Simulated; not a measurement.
# Pt4F4Ge4, PBEsol: a self-consistent calculation at fixed positions

Program: an electronic-structure code (development build), plane waves with its own PAW datasets. The cell is a known structure type with other elements put in, at an estimated volume. It was generated, and needn't be a real material.

## Input

Lengths are in Å, energies in eV and positions fractional. Keys for the starting density, mixing and convergence are left out.

```yaml
crystal:
  lattice:
    - [5.625282, 0.0, 0.0]
    - [0.0, 5.625282, 0.0]
    - [0.0, 0.0, 5.625282]
  atoms:
    - { symbol: Pt, position: [0.41819, 0.41819, 0.41819] }
    - { symbol: Pt, position: [0.08181, 0.58181, 0.91819] }
    - { symbol: Pt, position: [0.91819, 0.08181, 0.58181] }
    - { symbol: Pt, position: [0.58181, 0.91819, 0.08181] }
    - { symbol: F, position: [0.13207, 0.13207, 0.13207] }
    - { symbol: F, position: [0.36793, 0.86793, 0.63207] }
    - { symbol: F, position: [0.63207, 0.36793, 0.86793] }
    - { symbol: F, position: [0.86793, 0.63207, 0.36793] }
    - { symbol: Ge, position: [0.83351, 0.83351, 0.83351] }
    - { symbol: Ge, position: [0.66649, 0.16649, 0.33351] }
    - { symbol: Ge, position: [0.33351, 0.66649, 0.16649] }
    - { symbol: Ge, position: [0.16649, 0.33351, 0.66649] }
kpoints:
  mp_grid: { grid: [3, 3, 3], shift: [0.5, 0.5, 0.5] }
magnetization:
  spin_polarized: false
scf:
  occupations: { method: gaussian, width: 0.0242 }
  lower_state_search: "off"
hamiltonian:
  pseudopotentials: { kind: paw }
  xc: pbesol
basis:
  ecutwfc: 420
```

## Result

- Free energy: -69731.0443 eV per cell, -5810.9204 eV per atom (its zero depends on the PAW datasets)
- Energy extrapolated to zero smearing: -69731.0427 eV per cell
- Valence electrons: 156
- k-points at the start of the run: 4
- Spin: not polarised

Electrons near each atom are the smooth valence density's integral over a sphere (radii in Å: Pt 1.40, F 0.96, Ge 1.40). The spheres may overlap, only waves up to 11 Å⁻¹ are summed, and the values aren't ionic charges.

| Atom | Electrons |
|---|---|
| Pt 1 | 17.95 |
| Pt 2 | 17.95 |
| Pt 3 | 17.95 |
| Pt 4 | 17.95 |
| F 5 | 6.56 |
| F 6 | 6.56 |
| F 7 | 6.56 |
| F 8 | 6.56 |
| Ge 9 | 14.81 |
| Ge 10 | 14.81 |
| Ge 11 | 14.81 |
| Ge 12 | 14.81 |

Long-wave Fourier components of the smooth valence density, as its integral over the cell times exp(-iG·r), in electrons:

| h k l | d, Å | Re | Im |
|---|---|---|---|
| 0 1 1 | 3.978 | 0.00 | 29.7 |
| 0 1 -1 | 3.978 | 0.00 | 29.7 |
| 1 0 1 | 3.978 | 0.00 | 29.7 |
| 1 0 -1 | 3.978 | 0.00 | -29.7 |
| 1 1 0 | 3.978 | 0.00 | 29.7 |
| 1 -1 0 | 3.978 | 0.00 | 29.7 |
| 1 1 1 | 3.248 | -18.6 | -11.0 |
| 1 1 -1 | 3.248 | -18.6 | 11.0 |
| 1 -1 1 | 3.248 | -18.6 | 11.0 |
| 1 -1 -1 | 3.248 | -18.6 | -11.0 |
| 0 0 2 | 2.813 | 0.67 | 0.00 |
| 0 2 0 | 2.813 | 0.67 | 0.00 |
| 2 0 0 | 2.813 | 0.67 | 0.00 |
| 0 1 2 | 2.516 | 0.00 | -25.1 |

This state isn't known to be the ground state.
